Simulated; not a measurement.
# CrGe, HSE06 with spin-orbit coupling: a self-consistent calculation at fixed positions

Program: an electronic-structure code (development build), plane waves with its own PAW datasets. The cell is a known structure type with other elements put in, at an estimated volume. It was generated, and needn't be a real material.

## Input

Lengths are in Å, energies in eV and positions fractional. Keys for the starting density, mixing and convergence are left out.

```yaml
crystal:
  lattice:
    - [0.0, 2.670992, 2.670992]
    - [2.670992, 0.0, 2.670992]
    - [2.670992, 2.670992, 0.0]
  atoms:
    - { symbol: Cr, position: [0.0, 0.0, 0.0], spin: 3, spin_axis: [0.70711, 0.70711, 0.0] }
    - { symbol: Ge, position: [0.25, 0.25, 0.25] }
kpoints:
  mp_grid: { grid: [4, 4, 4], shift: [0, 0, 0] }
magnetization:
  noncollinear: true
  spin_orbit: true
scf:
  occupations: { method: fermi_dirac }
hamiltonian:
  pseudopotentials: { kind: paw_fr }
  xc: hse06
basis:
  ecutwfc: 420
```

## Result

The hybrid ran on the mesh above. Its free energy and density were then corrected to a 6×6×6 mesh, by adding the change that a PBE run showed between the two meshes.

- Free energy: -7669.3685 eV per cell, -3834.6843 eV per atom (its zero depends on the PAW datasets)
- Valence electrons: 28
- k-points at the start of the run: 26
- Spin: spinor wavefunctions
- Total spin moment of the cell: about (2.2, 2.2, 0.0) μB

Electrons near each atom are the smooth valence density's integral over a sphere (radii in Å: Cr 1.40, Ge 1.40). The spheres may overlap, only waves up to 11 Å⁻¹ are summed, and the values aren't ionic charges. The spin moments are the program's own, under a smooth weight round each atom that overlaps its neighbours', so an atom can show some of a neighbour's spin and they needn't add up to the total.

| Atom | Electrons | Spin moment (x, y, z), μB |
|---|---|---|
| Cr 1 | 13.48 | 2.12, 2.12, 0.00 |
| Ge 2 | 13.41 | 0.02, 0.02, 0.00 |

Long-wave Fourier components of the smooth valence density, as its integral over the cell times exp(-iG·r), in electrons:

| h k l | d, Å | Re | Im |
|---|---|---|---|
| 0 0 1 | 3.084 | 9.53 | -9.83 |
| 0 1 0 | 3.084 | 9.53 | -9.86 |
| 1 0 0 | 3.084 | 9.53 | -9.86 |
| 1 1 1 | 3.084 | 9.53 | 9.83 |
| 0 1 1 | 2.671 | -0.35 | 0.00 |
| 1 0 1 | 2.671 | -0.35 | 0.00 |
| 1 1 0 | 2.671 | -0.34 | -0.01 |
| 0 1 -1 | 1.889 | 13.2 | 0.00 |
| 1 0 -1 | 1.889 | 13.2 | 0.00 |
| 1 1 2 | 1.889 | 13.2 | 0.00 |
| 1 2 1 | 1.889 | 13.2 | 0.00 |
| 1 -1 0 | 1.889 | 13.3 | 0.00 |
| 2 1 1 | 1.889 | 13.2 | 0.00 |
| 0 1 2 | 1.611 | 5.05 | 5.96 |

This state isn't known to be the ground state.
